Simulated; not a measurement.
# CrKAs2S7, a composed functional +U: a self-consistent calculation at fixed positions

Program: an electronic-structure code (development build), plane waves with its own PAW datasets. The cell is a slab in vacuum. It was generated, and needn't be a real material.

## Input

Lengths are in Å, energies in eV and positions fractional. Keys for the starting density, mixing and convergence are left out.

```yaml
crystal:
  lattice:
    - [6.454039, 0.0, 0.0]
    - [0.644518, -6.438344, 0.0]
    - [0.0, 0.0, 14.415936]
  atoms:
    - { symbol: Cr, position: [0.149533, 0.388944, 0.332749] }
    - { symbol: K, position: [0.57211, 0.847257, 0.154482] }
    - { symbol: As, position: [0.981635, 0.316439, 0.134605] }
    - { symbol: As, position: [0.250421, 0.819747, 0.394922] }
    - { symbol: S, position: [0.787134, 0.457279, 0.037001] }
    - { symbol: S, position: [0.382968, 0.063362, 0.34157] }
    - { symbol: S, position: [0.97802, 0.746842, 0.333402] }
    - { symbol: S, position: [0.261991, 0.429781, 0.177669] }
    - { symbol: S, position: [0.829881, 0.286492, 0.246972] }
    - { symbol: S, position: [0.457664, 0.557671, 0.387235] }
    - { symbol: S, position: [0.050142, 0.983485, 0.108031] }
kpoints:
  mp_grid: { grid: [3, 3, 1], shift: [0.5, 0.0, 0.0] }
magnetization:
  spin_polarized: true
scf:
  occupations: { method: gaussian, width: 0.1763 }
hamiltonian:
  pseudopotentials: { kind: paw }
  xc: { exchange: r2scan, correlation: pbe }
  hubbard:
    projectors: all-electron-ortho-atomic
    sites: [{ species: Cr, l: d, u_eff: 1.56 }]
basis:
  ecutwfc: 500
```

## Result

- Free energy: -20994.6946 eV per cell, -1908.6086 eV per atom (its zero depends on the PAW datasets)
- Energy extrapolated to zero smearing: -20994.6854 eV per cell
- Valence electrons: 95
- k-points at the start of the run: 5
- Spin: collinear
- Total spin moment of the cell: about 3.0 μB

Electrons near each atom are the smooth valence density's integral over a sphere (radii in Å: Cr 1.40, K 1.40, As 1.40, S 1.32). The spheres may overlap, only waves up to 11 Å⁻¹ are summed, and the values aren't ionic charges. The spin moments are the program's own, from other spheres that don't overlap.

| Atom | Electrons | Spin moment, μB |
|---|---|---|
| Cr 1 | 13.06 | 3.06 |
| K 2 | 7.80 | 0.00 |
| As 3 | 15.28 | 0.01 |
| As 4 | 14.88 | 0.11 |
| S 5 | 5.46 | -0.05 |
| S 6 | 5.56 | 0.05 |
| S 7 | 5.46 | 0.02 |
| S 8 | 5.46 | -0.09 |
| S 9 | 5.72 | -0.11 |
| S 10 | 5.48 | 0.01 |
| S 11 | 5.22 | -0.33 |

Eigenvalues of the Hubbard occupation matrices (spin up; spin down):

- Cr 1 3d: 0.46 0.57 0.98 0.99 0.99; 0.04 0.05 0.07 0.17 0.24

Long-wave Fourier components of the smooth valence density, as its integral over the cell times exp(-iG·r), in electrons:

| h k l | d, Å | Re | Im |
|---|---|---|---|
| 0 0 1 | 14.416 | -1.27 | -68.5 |
| 0 0 2 | 7.208 | -14.2 | 6.05 |
| 0 1 0 | 6.438 | -10.7 | -4.88 |
| 1 0 0 | 6.422 | 18.2 | -19.8 |
| 0 1 1 | 5.879 | -8.99 | -7.19 |
| 0 1 -1 | 5.879 | 3.63 | -22.3 |
| 1 0 1 | 5.866 | -6.56 | 8.18 |
| 1 0 -1 | 5.866 | 25.1 | 35.7 |
| 0 0 3 | 4.805 | 7.49 | -25.6 |
| 0 1 2 | 4.802 | -12.8 | 8.36 |
| 0 1 -2 | 4.802 | 19.3 | 9.93 |
| 1 0 2 | 4.795 | 20.5 | -4.62 |
| 1 0 -2 | 4.795 | -29.2 | 12.1 |
| 1 1 0 | 4.792 | -3.90 | -19.2 |

This state isn't known to be the ground state.
